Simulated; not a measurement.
# Ti2O2, r2SCAN: a self-consistent calculation at fixed positions

Program: an electronic-structure code (development build), plane waves with its own PAW datasets. The cell is a known structure type with other elements put in, at an estimated volume. It was generated, and needn't be a real material.

## Input

Lengths are in Å, energies in eV and positions fractional. Keys for the starting density, mixing and convergence are left out.

```yaml
crystal:
  lattice:
    - [4.59936956, 2.29968478, 2.29968478]
    - [2.29968478, 4.59936956, 2.29968478]
    - [2.29968478, 2.29968478, 4.59936956]
  symmetry: { detect: false, time_reversal: true }
  atoms:
    - { symbol: Ti, position: [0.0, 0.0, 0.0], spin: 2.0 }
    - { symbol: Ti, position: [0.5, 0.5, 0.5], spin: 2.0 }
    - { symbol: O, position: [0.25, 0.25, 0.25] }
    - { symbol: O, position: [0.75, 0.75, 0.75] }
kpoints:
  mp_grid: { grid: [6, 6, 6], shift: [0.0, 0.0, 0.0] }
magnetization:
  spin_polarized: true
scf:
  occupations: { method: fermi_dirac }
hamiltonian:
  pseudopotentials: { kind: paw }
  xc: r2scan
basis:
  ecutwfc: 500
```

## Result

- Free energy: -6149.9528 eV per cell, -1537.4882 eV per atom (its zero depends on the PAW datasets)
- Energy extrapolated to zero smearing: -6149.9053 eV per cell
- Valence electrons: 36
- k-points at the start of the run: 112
- Spin: collinear
- Total spin moment of the cell: about 0.0 μB

Electrons near each atom are the smooth valence density's integral over a sphere (radii in Å: Ti 1.40, O 0.95). The spheres may overlap, only waves up to 11 Å⁻¹ are summed, and the values aren't ionic charges. The spin moments are the program's own, from other spheres that don't overlap.

| Atom | Electrons | Spin moment, μB |
|---|---|---|
| Ti 1 | 10.81 | -1.21 |
| Ti 2 | 10.81 | 1.21 |
| O 3 | 5.68 | 0.00 |
| O 4 | 5.68 | 0.00 |

Long-wave Fourier components of the smooth valence density, as its integral over the cell times exp(-iG·r), in electrons:

| h k l | d, Å | Re | Im |
|---|---|---|---|
| 2 2 2 | 2.655 | 5.03 | 0.00 |
| 0 1 1 | 2.655 | 5.03 | 0.00 |
| 1 0 1 | 2.655 | 5.03 | 0.00 |
| 1 1 0 | 2.655 | 5.03 | 0.00 |
| 1 2 1 | 2.300 | 18.7 | 0.00 |
| 1 1 2 | 2.300 | 18.7 | 0.00 |
| 2 1 1 | 2.300 | 18.7 | 0.00 |
| 0 1 -1 | 1.626 | 11.4 | 0.00 |
| 1 -1 0 | 1.626 | 11.4 | 0.00 |
| 2 3 3 | 1.626 | 11.3 | 0.00 |
| 3 2 3 | 1.626 | 11.3 | 0.00 |
| 3 3 2 | 1.626 | 11.3 | 0.00 |
| 1 0 -1 | 1.626 | 11.4 | 0.00 |
| 0 2 0 | 1.387 | 2.13 | 0.00 |

This state isn't known to be the ground state.
